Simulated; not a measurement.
# AuI, revPBE: a self-consistent calculation at fixed positions

Program: an electronic-structure code (development build), plane waves with its own PAW datasets. The cell is a known structure type with other elements put in, at an estimated volume. It was generated, and needn't be a real material.

## Input

Lengths are in Å, energies in eV and positions fractional. Keys for the starting density, mixing and convergence are left out.

```yaml
crystal:
  lattice:
    - [0.0, 3.280785, 3.280785]
    - [3.280785, 0.0, 3.280785]
    - [3.280785, 3.280785, 0.0]
  atoms:
    - { symbol: Au, position: [0.0, 0.0, 0.0] }
    - { symbol: I, position: [0.5, 0.5, 0.5] }
kpoints:
  mp_grid: { grid: [5, 5, 5], shift: [0.0, 0.0, 0.0] }
magnetization:
  spin_polarized: false
scf:
  occupations: { method: tetrahedron }
  lower_state_search: "off"
hamiltonian:
  pseudopotentials: { kind: paw }
  xc: revpbe
basis:
  ecutwfc: 420
```

## Result

- Free energy: -20678.1598 eV per cell, -10339.0799 eV per atom (its zero depends on the PAW datasets)
- Valence electrons: 36
- k-points at the start of the run: 10
- Spin: not polarised

Electrons near each atom are the smooth valence density's integral over a sphere (radii in Å: Au 1.40, I 1.40). The spheres may overlap, only waves up to 11 Å⁻¹ are summed, and the values aren't ionic charges.

| Atom | Electrons |
|---|---|
| Au 1 | 17.55 |
| I 2 | 14.95 |

Long-wave Fourier components of the smooth valence density, as the integral over the cell of the density times exp(-iG·r), in electrons:

| h k l | d, Å | Re | Im |
|---|---|---|---|
| 0 0 1 | 3.788 | 1.90 | 0.00 |
| 0 1 0 | 3.788 | 1.90 | 0.00 |
| 1 0 0 | 3.788 | 1.90 | 0.00 |
| 1 1 1 | 3.788 | 1.90 | 0.00 |
| 0 1 1 | 3.281 | 23.4 | 0.00 |
| 1 0 1 | 3.281 | 23.4 | 0.00 |
| 1 1 0 | 3.281 | 23.4 | 0.00 |
| 0 1 -1 | 2.320 | 16.7 | 0.00 |
| 1 0 -1 | 2.320 | 16.7 | 0.00 |
| 1 1 2 | 2.320 | 16.7 | 0.00 |
| 1 2 1 | 2.320 | 16.7 | 0.00 |
| 1 -1 0 | 2.320 | 16.7 | 0.00 |
| 2 1 1 | 2.320 | 16.7 | 0.00 |
| 0 1 2 | 1.978 | 0.66 | 0.00 |

This state isn't known to be the ground state.
